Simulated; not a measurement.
# H, a composed functional: a self-consistent calculation at fixed positions

Program: an electronic-structure code (development build), plane waves with its own PAW datasets. The system is an isolated atom, molecule or cluster in a periodic box.

## Input

Lengths are in Å, energies in eV and positions fractional. Keys for the starting density, mixing and convergence are left out.

```yaml
crystal:
  lattice:
    - [9.003919, 0.0, 0.0]
    - [0.0, 11.537989, 0.0]
    - [0.0, 0.0, 11.932587]
  atoms:
    - { symbol: H, position: [0.997546, 0.229906, 0.270962] }
kpoints:
  mp_grid: { grid: [1, 1, 1], shift: [0.0, 0.0, 0.0] }
magnetization:
  spin_polarized: false
scf:
  occupations: { method: cold, width: 0.0675 }
  lower_state_search: "off"
hamiltonian:
  pseudopotentials: { kind: paw }
  xc: { exchange: slater, correlation: lda }
basis:
  ecutwfc: 420
```

## Result

- Free energy: -12.1481 eV per cell, -12.1481 eV per atom (its zero depends on the PAW datasets)
- Energy extrapolated to zero smearing: -12.1408 eV per cell
- Valence electrons: 1
- k-points at the start of the run: 1
- Spin: not polarised

Electrons near each atom are the smooth valence density's integral over a sphere (radii in Å: H 0.66). The spheres may overlap, only waves up to 11 Å⁻¹ are summed, and the values aren't ionic charges.

| Atom | Electrons |
|---|---|
| H 1 | 0.40 |

Long-wave Fourier components of the smooth valence density, as its integral over the cell times exp(-iG·r), in electrons:

| h k l | d, Å | Re | Im |
|---|---|---|---|
| 0 0 1 | 11.933 | -0.12 | -0.94 |
| 0 1 0 | 11.538 | 0.12 | -0.94 |
| 1 0 0 | 9.004 | 0.92 | 0.01 |
| 0 1 1 | 8.295 | -0.91 | 0.00 |
| 0 1 -1 | 8.295 | 0.88 | 0.23 |
| 1 0 1 | 7.187 | -0.10 | -0.87 |
| 1 0 -1 | 7.187 | -0.13 | 0.87 |
| 1 1 0 | 7.098 | 0.12 | -0.87 |
| 1 -1 0 | 7.098 | 0.10 | 0.87 |
| 1 1 1 | 6.101 | -0.84 | -0.01 |
| 1 1 -1 | 6.101 | 0.81 | 0.23 |
| 1 -1 1 | 6.101 | 0.81 | -0.20 |
| 1 -1 -1 | 6.101 | -0.84 | -0.02 |
| 0 0 2 | 5.966 | -0.80 | 0.22 |

This state isn't known to be the ground state.
